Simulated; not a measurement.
# V2O2, r2SCANh: a self-consistent calculation at fixed positions

Program: an electronic-structure code (development build), plane waves with its own PAW datasets. The cell is a known structure type with other elements put in, at an estimated volume. It was generated, and needn't be a real material.

## Input

Lengths are in Å, energies in eV and positions fractional. Keys for the starting density, mixing and convergence are left out.

```yaml
crystal:
  lattice:
    - [3.236854, 0.0, 0.0]
    - [-1.618427, 2.803201, 0.0]
    - [0.0, 0.0, 5.187534]
  atoms:
    - { symbol: V, position: [0.66667, 0.33333, 0.0], spin: 2.0 }
    - { symbol: V, position: [0.33334, 0.66667, 0.5], spin: 2.0 }
    - { symbol: O, position: [0.66667, 0.33333, 0.345] }
    - { symbol: O, position: [0.33334, 0.66667, 0.845] }
kpoints:
  mp_grid: { grid: [4, 4, 2], shift: [0, 0, 0] }
magnetization:
  spin_polarized: true
scf:
  occupations: { method: gaussian, width: 0.0121 }
hamiltonian:
  pseudopotentials: { kind: paw }
  xc: r2scanh
basis:
  ecutwfc: 500
```

## Result

The hybrid ran on the mesh above. Its free energy and density were then corrected to a 6×6×4 mesh, by adding the change that an r2SCAN run showed between the two meshes.

- Free energy: -6971.5636 eV per cell, -1742.8909 eV per atom (its zero depends on the PAW datasets)
- Valence electrons: 38
- Spin: collinear
- Total spin moment of the cell: about 0.1 μB

Electrons near each atom are the smooth valence density's integral over a sphere (radii in Å: V 1.40, O 0.95). The spheres may overlap, only waves up to 11 Å⁻¹ are summed, and the values aren't ionic charges. The spin moments are the program's own, from other spheres that don't overlap.

| Atom | Electrons | Spin moment, μB |
|---|---|---|
| V 1 | 12.83 | 1.59 |
| V 2 | 12.83 | -1.57 |
| O 3 | 5.88 | 0.02 |
| O 4 | 5.88 | -0.01 |

Long-wave Fourier components of the smooth valence density, as the integral over the cell of the density times exp(-iG·r), in electrons:

| h k l | d, Å | Re | Im |
|---|---|---|---|
| 1 0 0 | 2.803 | -12.2 | 0.00 |
| 1 -1 0 | 2.803 | -12.2 | 0.00 |
| 0 1 0 | 2.803 | -12.2 | 0.00 |
| 0 0 2 | 2.594 | 12.0 | 7.53 |
| 0 1 1 | 2.466 | -5.59 | -8.63 |
| 0 1 -1 | 2.466 | 5.59 | -8.62 |
| 1 0 1 | 2.466 | 5.59 | 8.62 |
| 1 0 -1 | 2.466 | -5.59 | 8.63 |
| 1 -1 1 | 2.466 | -5.58 | -8.63 |
| 1 -1 -1 | 2.466 | 5.59 | -8.62 |
| 1 0 2 | 1.904 | -4.43 | -2.62 |
| 1 0 -2 | 1.904 | -4.42 | 2.62 |
| 1 -1 2 | 1.904 | -4.43 | -2.62 |
| 1 -1 -2 | 1.904 | -4.43 | 2.61 |

This state isn't known to be the ground state. The atoms' spin moments are those before the correction to the finer mesh. A hybrid can settle in a wrong state on a partly filled d or f shell, so these values are doubtful.
